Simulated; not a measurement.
# B4Ni2W4, a composed functional: a self-consistent calculation at fixed positions

Program: an electronic-structure code (development build), plane waves with its own PAW datasets. The cell is a known structure type with other elements put in, at an estimated volume. It was generated, and needn't be a real material.

## Input

Lengths are in Å, energies in eV and positions fractional. Keys for the starting density, mixing and convergence are left out.

```yaml
crystal:
  lattice:
    - [5.682387, 0.0, 0.0]
    - [0.0, 5.682387, 0.0]
    - [0.0, 0.0, 3.157769]
  atoms:
    - { symbol: B, position: [0.394, 0.894, 0.0] }
    - { symbol: B, position: [0.106, 0.394, 0.0] }
    - { symbol: B, position: [0.606, 0.106, 0.0] }
    - { symbol: B, position: [0.894, 0.606, 0.0] }
    - { symbol: Ni, position: [0.0, 0.0, 0.0] }
    - { symbol: Ni, position: [0.5, 0.5, 0.0] }
    - { symbol: W, position: [0.183, 0.683, 0.5] }
    - { symbol: W, position: [0.317, 0.183, 0.5] }
    - { symbol: W, position: [0.817, 0.317, 0.5] }
    - { symbol: W, position: [0.683, 0.817, 0.5] }
kpoints:
  mp_grid: { grid: [3, 3, 6], shift: [0.0, 0.0, 0.5] }
magnetization:
  spin_polarized: false
scf:
  occupations: { method: gaussian, width: 0.0772 }
  lower_state_search: "off"
hamiltonian:
  pseudopotentials: { kind: paw }
  xc: { exchange: { rpbe: 0.58, b88: 0.42 }, correlation: vwn5 }
basis:
  ecutwfc: 420
```

## Result

- Free energy: -54375.2062 eV per cell, -5437.5206 eV per atom (its zero depends on the PAW datasets)
- Energy extrapolated to zero smearing: -54375.1962 eV per cell
- Valence electrons: 104
- k-points at the start of the run: 9
- Spin: not polarised

Electrons near each atom are the smooth valence density's integral over a sphere (radii in Å: B 1.15, Ni 1.38, W 1.40). The spheres may overlap, only waves up to 11 Å⁻¹ are summed, and the values aren't ionic charges.

| Atom | Electrons |
|---|---|
| B 1 | 3.47 |
| B 2 | 3.47 |
| B 3 | 3.47 |
| B 4 | 3.47 |
| Ni 5 | 18.35 |
| Ni 6 | 18.35 |
| W 7 | 12.89 |
| W 8 | 12.89 |
| W 9 | 12.89 |
| W 10 | 12.89 |

Long-wave Fourier components of the smooth valence density, as the integral over the cell of the density times exp(-iG·r), in electrons:

| h k l | d, Å | Re | Im |
|---|---|---|---|
| 1 1 0 | 4.018 | 19.3 | 0.00 |
| 1 -1 0 | 4.018 | 19.3 | 0.00 |
| 0 0 1 | 3.158 | 2.86 | 0.00 |
| 0 2 0 | 2.841 | 9.50 | 0.00 |
| 2 0 0 | 2.841 | 9.50 | 0.00 |
| 1 2 0 | 2.541 | -13.5 | 0.00 |
| 1 -2 0 | 2.541 | 13.5 | 0.00 |
| 2 1 0 | 2.541 | 13.5 | 0.00 |
| 2 -1 0 | 2.541 | -13.5 | 0.00 |
| 1 1 1 | 2.483 | 25.8 | 0.00 |
| 1 1 -1 | 2.483 | 25.8 | 0.00 |
| 1 -1 1 | 2.483 | 25.8 | 0.00 |
| 1 -1 -1 | 2.483 | 25.8 | 0.00 |
| 0 2 1 | 2.112 | 34.2 | 0.00 |

This state isn't known to be the ground state. Spin polarisation was switched off, and a magnetic state may lie much lower.
